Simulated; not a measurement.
# Y2Se6Ag2Ba2, r2SCAN with spin-orbit coupling: a self-consistent calculation at fixed positions

Program: an electronic-structure code (development build), plane waves with its own PAW datasets. The cell is strained, with displaced atoms. It was generated, and needn't be a real material.

## Input

Lengths are in Å, energies in eV and positions fractional. Keys for the starting density, mixing and convergence are left out.

```yaml
crystal:
  lattice:
    - [4.346583, 0.00986, 0.034215]
    - [2.156975, -6.858427, 0.114794]
    - [-0.085849, 0.14811, -10.762714]
  atoms:
    - { symbol: "Y", position: [0.94824, 0.031107, 0.03084] }
    - { symbol: "Y", position: [0.033263, 0.979517, 0.515815] }
    - { symbol: Se, position: [0.615041, 0.714539, 0.941484] }
    - { symbol: Se, position: [0.359218, 0.292989, 0.418365] }
    - { symbol: Se, position: [0.344197, 0.305204, 0.048982] }
    - { symbol: Se, position: [0.662146, 0.735709, 0.553741] }
    - { symbol: Ag, position: [0.546286, 0.932428, 0.791255] }
    - { symbol: Ag, position: [0.503096, 0.055606, 0.254216] }
    - { symbol: Se, position: [0.096159, 0.867409, 0.263771] }
    - { symbol: Se, position: [0.915695, 0.158648, 0.718484] }
    - { symbol: Ba, position: [0.208967, 0.479276, 0.753147] }
    - { symbol: Ba, position: [0.754735, 0.458011, 0.257693] }
kpoints:
  mp_grid: { grid: [4, 3, 2], shift: [0.0, 0.0, 0.0] }
magnetization:
  noncollinear: true
  spin_orbit: true
scf:
  occupations: { method: gaussian, width: 0.0141 }
hamiltonian:
  pseudopotentials: { kind: paw_fr }
  xc: r2scan
basis:
  ecutwfc: 500
```

## Result

- Free energy: -67672.4938 eV per cell, -5639.3745 eV per atom (its zero depends on the PAW datasets)
- Energy extrapolated to zero smearing: -67672.4938 eV per cell
- Valence electrons: 176
- k-points at the start of the run: 14
- Spin: spinor wavefunctions, with every site's spin moment under 0.01 μB

Electrons near each atom are the smooth valence density's integral over a sphere (radii in Å: Y 1.40, Se 1.40, Ag 1.40, Ba 1.40). The spheres may overlap, only waves up to 11 Å⁻¹ are summed, and the values aren't ionic charges.

| Atom | Electrons |
|---|---|
| Y 1 | 8.74 |
| Y 2 | 8.90 |
| Se 3 | 15.26 |
| Se 4 | 15.25 |
| Se 5 | 15.14 |
| Se 6 | 15.14 |
| Ag 7 | 18.25 |
| Ag 8 | 18.34 |
| Se 9 | 15.27 |
| Se 10 | 15.28 |
| Ba 11 | 7.35 |
| Ba 12 | 7.39 |

Long-wave Fourier components of the smooth valence density, as its integral over the cell times exp(-iG·r), in electrons:

| h k l | d, Å | Re | Im |
|---|---|---|---|
| 0 0 1 | 10.758 | 0.48 | -3.39 |
| 0 1 0 | 6.861 | 39.3 | -2.90 |
| 0 1 -1 | 5.860 | 10.2 | 1.69 |
| 0 1 1 | 5.713 | -14.0 | -2.47 |
| 0 0 2 | 5.379 | -15.1 | 6.82 |
| 0 1 -2 | 4.292 | -20.4 | 5.34 |
| 0 1 2 | 4.177 | -31.6 | 5.19 |
| 1 0 0 | 4.149 | -24.9 | 3.64 |
| 1 1 0 | 4.137 | -23.6 | 2.59 |
| 1 1 -1 | 3.893 | -24.9 | 4.42 |
| 1 0 -1 | 3.880 | 12.5 | -2.79 |
| 1 0 1 | 3.863 | -30.3 | 2.16 |
| 1 1 1 | 3.831 | 17.3 | -5.38 |
| 0 0 3 | 3.586 | 6.64 | 3.37 |

This state isn't known to be the ground state.
